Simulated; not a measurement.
# Sn4Nb10Si2, r2SCAN: a self-consistent calculation at fixed positions

Program: an electronic-structure code (development build), plane waves with its own PAW datasets. The cell matches entry 1528586 of the Crystallography Open Database, at 1.032 times its volume per atom.

## Input

Lengths are in Å, energies in eV and positions fractional. Keys for the starting density, mixing and convergence are left out.

```yaml
crystal:
  lattice:
    - [0.0, 0.0, 5.191663]
    - [5.325547, -5.325547, 2.595832]
    - [5.325547, 5.325547, -2.595832]
  atoms:
    - { symbol: Sn, position: [0.6683, 0.5, 0.8366] }
    - { symbol: Sn, position: [0.1683, 0.1634, 0.5] }
    - { symbol: Sn, position: [0.3317, 0.5, 0.1634] }
    - { symbol: Sn, position: [0.8317, 0.8366, 0.5] }
    - { symbol: Nb, position: [0.21346, 0.85692, 0.28384] }
    - { symbol: Nb, position: [0.07038, 0.71616, 0.85692] }
    - { symbol: Nb, position: [0.78654, 0.14308, 0.71616] }
    - { symbol: Nb, position: [0.92962, 0.28384, 0.14308] }
    - { symbol: Nb, position: [0.28654, 0.28384, 0.85692] }
    - { symbol: Nb, position: [0.42962, 0.85692, 0.71616] }
    - { symbol: Nb, position: [0.71346, 0.71616, 0.14308] }
    - { symbol: Nb, position: [0.57038, 0.14308, 0.28384] }
    - { symbol: Nb, position: [0.75, 0.5, 0.5] }
    - { symbol: Nb, position: [0.25, 0.5, 0.5] }
    - { symbol: Si, position: [0.25, 0.0, 0.0] }
    - { symbol: Si, position: [0.75, 0.0, 0.0] }
kpoints:
  mp_grid: { grid: [4, 3, 3], shift: [0.0, 0.0, 0.0] }
magnetization:
  spin_polarized: false
scf:
  occupations: { method: tetrahedron }
  lower_state_search: "off"
hamiltonian:
  pseudopotentials: { kind: paw }
  xc: r2scan
basis:
  ecutwfc: 500
```

## Result

- Free energy: -71075.0915 eV per cell, -4442.1932 eV per atom (its zero depends on the PAW datasets)
- Valence electrons: 194
- k-points at the start of the run: 14
- Spin: not polarised

Electrons near each atom are the smooth valence density's integral over a sphere (radii in Å: Sn 1.40, Nb 1.40, Si 1.40). The spheres may overlap, only waves up to 11 Å⁻¹ are summed, and the values aren't ionic charges.

| Atom | Electrons |
|---|---|
| Sn 1 | 12.63 |
| Sn 2 | 12.63 |
| Sn 3 | 12.63 |
| Sn 4 | 12.63 |
| Nb 5 | 11.28 |
| Nb 6 | 11.28 |
| Nb 7 | 11.28 |
| Nb 8 | 11.28 |
| Nb 9 | 11.28 |
| Nb 10 | 11.28 |
| Nb 11 | 11.28 |
| Nb 12 | 11.28 |
| Nb 13 | 11.46 |
| Nb 14 | 11.46 |
| Si 15 | 3.75 |
| Si 16 | 3.75 |

Long-wave Fourier components of the smooth valence density, as its integral over the cell times exp(-iG·r), in electrons:

| h k l | d, Å | Re | Im |
|---|---|---|---|
| 0 0 1 | 7.532 | -9.74 | 0.00 |
| 0 1 0 | 7.532 | -9.74 | 0.00 |
| 0 1 1 | 5.325 | -8.50 | 0.00 |
| 0 1 -1 | 5.325 | -8.50 | 0.00 |
| 0 0 2 | 3.766 | -7.52 | 0.00 |
| 0 2 0 | 3.766 | -7.52 | 0.00 |
| 1 0 1 | 3.510 | -9.74 | 0.00 |
| 1 -1 0 | 3.510 | 9.74 | 0.00 |
| 1 0 -2 | 3.510 | 9.74 | 0.00 |
| 1 1 1 | 3.510 | 9.74 | 0.00 |
| 1 1 -2 | 3.510 | -9.74 | 0.00 |
| 1 -1 -1 | 3.510 | -9.74 | 0.00 |
| 1 2 0 | 3.510 | -9.74 | 0.00 |
| 1 2 -1 | 3.510 | 9.74 | 0.00 |

This state isn't known to be the ground state.
